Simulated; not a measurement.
# SbBa2F6Tm, PBE +U: a self-consistent calculation at fixed positions

Program: an electronic-structure code (development build), plane waves with its own PAW datasets. The cell is a known structure type with other elements put in, at an estimated volume. It was generated, and needn't be a real material.

## Input

Lengths are in Å, energies in eV and positions fractional. Keys for the starting density, mixing and convergence are left out.

```yaml
crystal:
  lattice:
    - [0.0, 4.370782, 4.370782]
    - [4.370782, 0.0, 4.370782]
    - [4.370782, 4.370782, 0.0]
  atoms:
    - { symbol: Sb, position: [0.0, 0.0, 0.0] }
    - { symbol: Ba, position: [0.25, 0.25, 0.25] }
    - { symbol: Ba, position: [0.75, 0.75, 0.75] }
    - { symbol: F, position: [0.765, 0.235, 0.235] }
    - { symbol: F, position: [0.235, 0.765, 0.235] }
    - { symbol: F, position: [0.235, 0.765, 0.765] }
    - { symbol: F, position: [0.765, 0.235, 0.765] }
    - { symbol: F, position: [0.235, 0.235, 0.765] }
    - { symbol: F, position: [0.765, 0.765, 0.235] }
    - { symbol: Tm, position: [0.5, 0.5, 0.5] }
kpoints:
  mp_grid: { grid: [4, 4, 4], shift: [0.0, 0.0, 0.0] }
magnetization:
  spin_polarized: true
scf:
  occupations: { method: fermi_dirac, width: 0.1 }
hamiltonian:
  pseudopotentials: { kind: paw }
  xc: pbe
  hubbard:
    projectors: all-electron-ortho-atomic
    sites: [{ species: Tm, l: f, u_eff: 5.4 }]
    double_counting: amf
basis:
  ecutwfc: 420
```

## Result

- Free energy: -36150.9631 eV per cell, -3615.0963 eV per atom (its zero depends on the PAW datasets)
- Energy extrapolated to zero smearing: -36150.8678 eV per cell
- Valence electrons: 100
- k-points at the start of the run: 36 (the crystal's symmetry wasn't imposed)
- Spin: collinear
- Total spin moment of the cell: about 1.0 μB

Electrons near each atom are the smooth valence density's integral over a sphere (radii in Å: Sb 1.40, Ba 1.40, F 0.96, Tm 1.40). The spheres may overlap, only waves up to 11 Å⁻¹ are summed, and the values aren't ionic charges. The spin moments are the program's own, from other spheres that don't overlap.

| Atom | Electrons | Spin moment, μB |
|---|---|---|
| Sb 1 | 13.62 | 0.00 |
| Ba 2 | 7.47 | 0.01 |
| Ba 3 | 7.47 | 0.01 |
| F 4 | 6.75 | 0.00 |
| F 5 | 6.75 | 0.00 |
| F 6 | 6.75 | 0.00 |
| F 7 | 6.75 | 0.00 |
| F 8 | 6.75 | 0.00 |
| F 9 | 6.75 | 0.00 |
| Tm 10 | 21.07 | 0.98 |

Eigenvalues of the Hubbard occupation matrices (spin up; spin down):

- Tm 10 4f: 0.98 0.98 0.99 0.99 1.00 1.00 1.00; 0.00 0.99 0.99 0.99 0.99 0.99 1.00

Long-wave Fourier components of the smooth valence density, as its integral over the cell times exp(-iG·r), in electrons:

| h k l | d, Å | Re | Im |
|---|---|---|---|
| 0 0 1 | 5.047 | -4.05 | 0.00 |
| 0 1 0 | 5.047 | -4.05 | 0.00 |
| 1 0 0 | 5.047 | -4.05 | 0.00 |
| 1 1 1 | 5.047 | -4.05 | 0.00 |
| 0 1 1 | 4.371 | 31.2 | 0.00 |
| 1 0 1 | 4.371 | 31.2 | 0.00 |
| 1 1 0 | 4.371 | 31.2 | 0.00 |
| 0 1 -1 | 3.091 | 21.7 | 0.00 |
| 1 0 -1 | 3.091 | 21.7 | 0.00 |
| 1 1 2 | 3.091 | 21.7 | 0.00 |
| 1 2 1 | 3.091 | 21.7 | 0.00 |
| 1 -1 0 | 3.091 | 21.7 | 0.00 |
| 2 1 1 | 3.091 | 21.7 | 0.00 |
| 0 1 2 | 2.636 | -7.72 | 0.00 |

This state isn't known to be the ground state. An open f shell has many self-consistent states, and a run often ends in a higher one.
